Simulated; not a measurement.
# Cu4Ag4S4, r2SCAN: a self-consistent calculation at fixed positions

Program: an electronic-structure code (development build), plane waves with its own PAW datasets. The cell matches entry 9011275 of the Crystallography Open Database, at 0.994 times its volume per atom.

## Input

Lengths are in Å, energies in eV and positions fractional. Keys for the starting density, mixing and convergence are left out.

```yaml
crystal:
  lattice:
    - [2.02536642, 3.30176142, 0.0]
    - [2.02536642, -3.30176142, 0.0]
    - [0.0, 0.0, -15.90154646]
  atoms:
    - { symbol: Cu, position: [0.4328, 0.5672, 0.3757] }
    - { symbol: Cu, position: [0.4328, 0.5672, 0.8757] }
    - { symbol: Cu, position: [0.5672, 0.4328, 0.1257] }
    - { symbol: Cu, position: [0.5672, 0.4328, 0.6257] }
    - { symbol: Ag, position: [0.995, 0.005, 0.25] }
    - { symbol: Ag, position: [0.995, 0.005, 0.75] }
    - { symbol: Ag, position: [0.005, 0.995, 0.0] }
    - { symbol: Ag, position: [0.005, 0.995, 0.5] }
    - { symbol: S, position: [0.7859, 0.2141, 0.3758] }
    - { symbol: S, position: [0.7859, 0.2141, 0.8758] }
    - { symbol: S, position: [0.2141, 0.7859, 0.1258] }
    - { symbol: S, position: [0.2141, 0.7859, 0.6258] }
kpoints:
  mp_grid: { grid: [5, 5, 2], shift: [0.0, 0.0, 0.0] }
magnetization:
  spin_polarized: true
scf:
  occupations: { method: fermi_dirac }
hamiltonian:
  pseudopotentials: { kind: paw }
  xc: r2scan
basis:
  ecutwfc: 500
```

## Result

- Free energy: -60566.0046 eV per cell, -5047.1671 eV per atom (its zero depends on the PAW datasets)
- Energy extrapolated to zero smearing: -60566.0036 eV per cell
- Valence electrons: 176
- k-points at the start of the run: 18
- Spin: collinear, with every site's spin moment under 0.01 μB

Electrons near each atom are the smooth valence density's integral over a sphere (radii in Å: Cu 1.40, Ag 1.40, S 1.32). The spheres may overlap, only waves up to 11 Å⁻¹ are summed, and the values aren't ionic charges.

| Atom | Electrons |
|---|---|
| Cu 1 | 18.75 |
| Cu 2 | 18.75 |
| Cu 3 | 18.75 |
| Cu 4 | 18.75 |
| Ag 5 | 18.04 |
| Ag 6 | 18.04 |
| Ag 7 | 18.04 |
| Ag 8 | 18.04 |
| S 9 | 5.57 |
| S 10 | 5.57 |
| S 11 | 5.57 |
| S 12 | 5.57 |

Long-wave Fourier components of the smooth valence density, as the integral over the cell of the density times exp(-iG·r), in electrons:

| h k l | d, Å | Re | Im |
|---|---|---|---|
| 0 0 4 | 3.975 | -20.3 | 1.43 |
| 0 1 0 | 3.453 | 1.89 | 0.00 |
| 1 0 0 | 3.453 | 1.89 | 0.00 |
| 1 -1 0 | 3.302 | 83.1 | 0.00 |
| 0 1 2 | 3.167 | -13.4 | 1.75 |
| 0 1 -2 | 3.167 | 13.4 | 1.75 |
| 1 0 2 | 3.167 | 13.4 | -1.75 |
| 1 0 -2 | 3.167 | -13.4 | -1.75 |
| 1 -1 2 | 3.049 | -48.6 | -2.77 |
| 1 -1 -2 | 3.049 | 48.6 | -2.77 |
| 0 1 4 | 2.607 | 93.1 | -0.85 |
| 0 1 -4 | 2.607 | 93.1 | 0.85 |
| 1 0 4 | 2.607 | 93.1 | -0.85 |
| 1 0 -4 | 2.607 | 93.1 | 0.85 |

This state isn't known to be the ground state.
